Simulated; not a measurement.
# Tl2Se4Bi2, a composed functional: a self-consistent calculation at fixed positions

Program: an electronic-structure code (development build), plane waves with its own PAW datasets. The cell is a known structure type with other elements put in, then strained and with its atoms displaced. It was generated, and needn't be a real material.

## Input

Lengths are in Å, energies in eV and positions fractional. Keys for the starting density, mixing and convergence are left out.

```yaml
crystal:
  lattice:
    - [3.949396, -0.000681, 0.001585]
    - [-1.975288, 3.447159, -0.007834]
    - [0.006202, -0.031821, 15.641359]
  atoms:
    - { symbol: Tl, position: [0.331241, 0.675696, 0.49834] }
    - { symbol: Se, position: [0.994573, 0.995204, 0.332051] }
    - { symbol: Se, position: [0.019498, 0.011374, 0.667741] }
    - { symbol: Se, position: [0.33617, 0.654319, 0.167039] }
    - { symbol: Se, position: [0.347383, 0.66594, 0.836877] }
    - { symbol: Tl, position: [0.030209, 0.031047, 0.99552] }
    - { symbol: Bi, position: [0.660336, 0.322669, 0.246202] }
    - { symbol: Bi, position: [0.665717, 0.325182, 0.746968] }
kpoints:
  mp_grid: { grid: [5, 5, 2], shift: [0.0, 0.0, 0.0] }
magnetization:
  spin_polarized: false
scf:
  occupations: { method: gaussian, width: 0.0118 }
  lower_state_search: "off"
hamiltonian:
  pseudopotentials: { kind: paw }
  xc: { exchange: { b88: 0.47, rpbe: 0.53 }, correlation: pbe }
basis:
  ecutwfc: 420
```

## Result

- Free energy: -69704.5308 eV per cell, -8713.0663 eV per atom (its zero depends on the PAW datasets)
- Energy extrapolated to zero smearing: -69704.5308 eV per cell
- Valence electrons: 120
- k-points at the start of the run: 26
- Spin: not polarised

Electrons near each atom are the smooth valence density's integral over a sphere (radii in Å: Tl 1.40, Se 1.40, Bi 1.40). The spheres may overlap, only waves up to 11 Å⁻¹ are summed, and the values aren't ionic charges.

| Atom | Electrons |
|---|---|
| Tl 1 | 11.13 |
| Se 2 | 15.20 |
| Se 3 | 15.27 |
| Se 4 | 15.27 |
| Se 5 | 15.17 |
| Tl 6 | 11.14 |
| Bi 7 | 13.08 |
| Bi 8 | 13.06 |

Long-wave Fourier components of the smooth valence density, as its integral over the cell times exp(-iG·r), in electrons:

| h k l | d, Å | Re | Im |
|---|---|---|---|
| 0 0 1 | 15.641 | 0.54 | 0.01 |
| 0 0 2 | 7.821 | -33.4 | 0.11 |
| 0 0 3 | 5.214 | -0.17 | 1.60 |
| 0 0 4 | 3.910 | 11.5 | 3.63 |
| 0 1 0 | 3.447 | 7.19 | 9.11 |
| 1 -1 0 | 3.427 | 7.82 | 12.5 |
| 1 0 0 | 3.426 | 5.33 | -14.0 |
| 0 1 -1 | 3.369 | -7.71 | 1.09 |
| 0 1 1 | 3.363 | -6.08 | 2.69 |
| 1 -1 1 | 3.350 | -3.83 | 4.87 |
| 1 0 -1 | 3.348 | -7.59 | -4.08 |
| 1 0 1 | 3.346 | -5.82 | -4.22 |
| 1 -1 -1 | 3.346 | -5.21 | 4.57 |
| 0 1 -2 | 3.159 | 7.88 | 9.87 |

This state isn't known to be the ground state.
